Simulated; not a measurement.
# Ni4Hg12, r2SCAN: a self-consistent calculation at fixed positions

Program: an electronic-structure code (development build), plane waves with its own PAW datasets. The cell is a known structure type with other elements put in, then strained and with its atoms displaced. It was generated, and needn't be a real material.

## Input

Lengths are in Å, energies in eV and positions fractional. Keys for the starting density, mixing and convergence are left out.

```yaml
crystal:
  lattice:
    - [-4.425105, 4.46896, 4.586396]
    - [4.262162, -4.497634, 4.452127]
    - [4.515577, 4.588107, -4.615071]
  atoms:
    - { symbol: Ni, position: [0.52288, 0.525812, 0.514207] }
    - { symbol: Ni, position: [0.987001, 0.008199, 0.502523] }
    - { symbol: Ni, position: [0.515713, 0.034669, 0.019849] }
    - { symbol: Ni, position: [0.986966, 0.511531, 0.014507] }
    - { symbol: Hg, position: [0.483489, 0.152141, 0.325493] }
    - { symbol: Hg, position: [0.820956, 0.155796, 0.680853] }
    - { symbol: Hg, position: [0.492162, 0.822634, 0.628789] }
    - { symbol: Hg, position: [0.182896, 0.862937, 0.343505] }
    - { symbol: Hg, position: [0.331999, 0.487448, 0.161656] }
    - { symbol: Hg, position: [0.662628, 0.817016, 0.183071] }
    - { symbol: Hg, position: [0.638915, 0.492807, 0.827514] }
    - { symbol: Hg, position: [0.327552, 0.165178, 0.819743] }
    - { symbol: Hg, position: [0.16228, 0.333804, 0.50378] }
    - { symbol: Hg, position: [0.15287, 0.656593, 0.811124] }
    - { symbol: Hg, position: [0.826947, 0.655114, 0.493997] }
    - { symbol: Hg, position: [0.845277, 0.330689, 0.203586] }
kpoints:
  mp_grid: { grid: [3, 3, 3], shift: [0.5, 0.5, 0.0] }
magnetization:
  spin_polarized: false
scf:
  occupations: { method: cold, width: 0.0507 }
  lower_state_search: "off"
hamiltonian:
  pseudopotentials: { kind: paw }
  xc: r2scan
basis:
  ecutwfc: 500
```

## Result

- Free energy: -189309.3892 eV per cell, -11831.8368 eV per atom (its zero depends on the PAW datasets)
- Energy extrapolated to zero smearing: -189309.3885 eV per cell
- Valence electrons: 312
- k-points at the start of the run: 14
- Spin: not polarised

Electrons near each atom are the smooth valence density's integral over a sphere (radii in Å: Ni 1.38, Hg 1.40). The spheres may overlap, only waves up to 11 Å⁻¹ are summed, and the values aren't ionic charges.

| Atom | Electrons |
|---|---|
| Ni 1 | 18.11 |
| Ni 2 | 18.00 |
| Ni 3 | 17.82 |
| Ni 4 | 17.65 |
| Hg 5 | 18.69 |
| Hg 6 | 18.69 |
| Hg 7 | 18.74 |
| Hg 8 | 18.69 |
| Hg 9 | 18.64 |
| Hg 10 | 18.65 |
| Hg 11 | 18.67 |
| Hg 12 | 18.69 |
| Hg 13 | 18.68 |
| Hg 14 | 18.60 |
| Hg 15 | 18.71 |
| Hg 16 | 18.73 |

Long-wave Fourier components of the smooth valence density, as its integral over the cell times exp(-iG·r), in electrons:

| h k l | d, Å | Re | Im |
|---|---|---|---|
| 0 1 -1 | 6.414 | -19.6 | -3.51 |
| 1 0 -1 | 6.411 | -17.6 | -2.33 |
| 1 0 0 | 6.377 | -20.3 | 2.25 |
| 0 0 1 | 6.365 | -29.1 | -3.79 |
| 1 -1 0 | 6.238 | -12.3 | -1.44 |
| 0 1 0 | 6.182 | -17.0 | -3.07 |
| 1 -1 1 | 4.528 | -55.4 | -1.53 |
| 1 1 -1 | 4.517 | -46.3 | 5.97 |
| 1 -1 -1 | 4.386 | -55.3 | -12.0 |
| 1 1 -2 | 3.738 | -22.7 | -9.19 |
| 0 1 -2 | 3.732 | -17.3 | 6.31 |
| 2 0 -1 | 3.697 | -16.4 | 0.39 |
| 1 0 -2 | 3.690 | -12.9 | -5.26 |
| 1 0 1 | 3.671 | -10.3 | -0.06 |

This state isn't known to be the ground state.
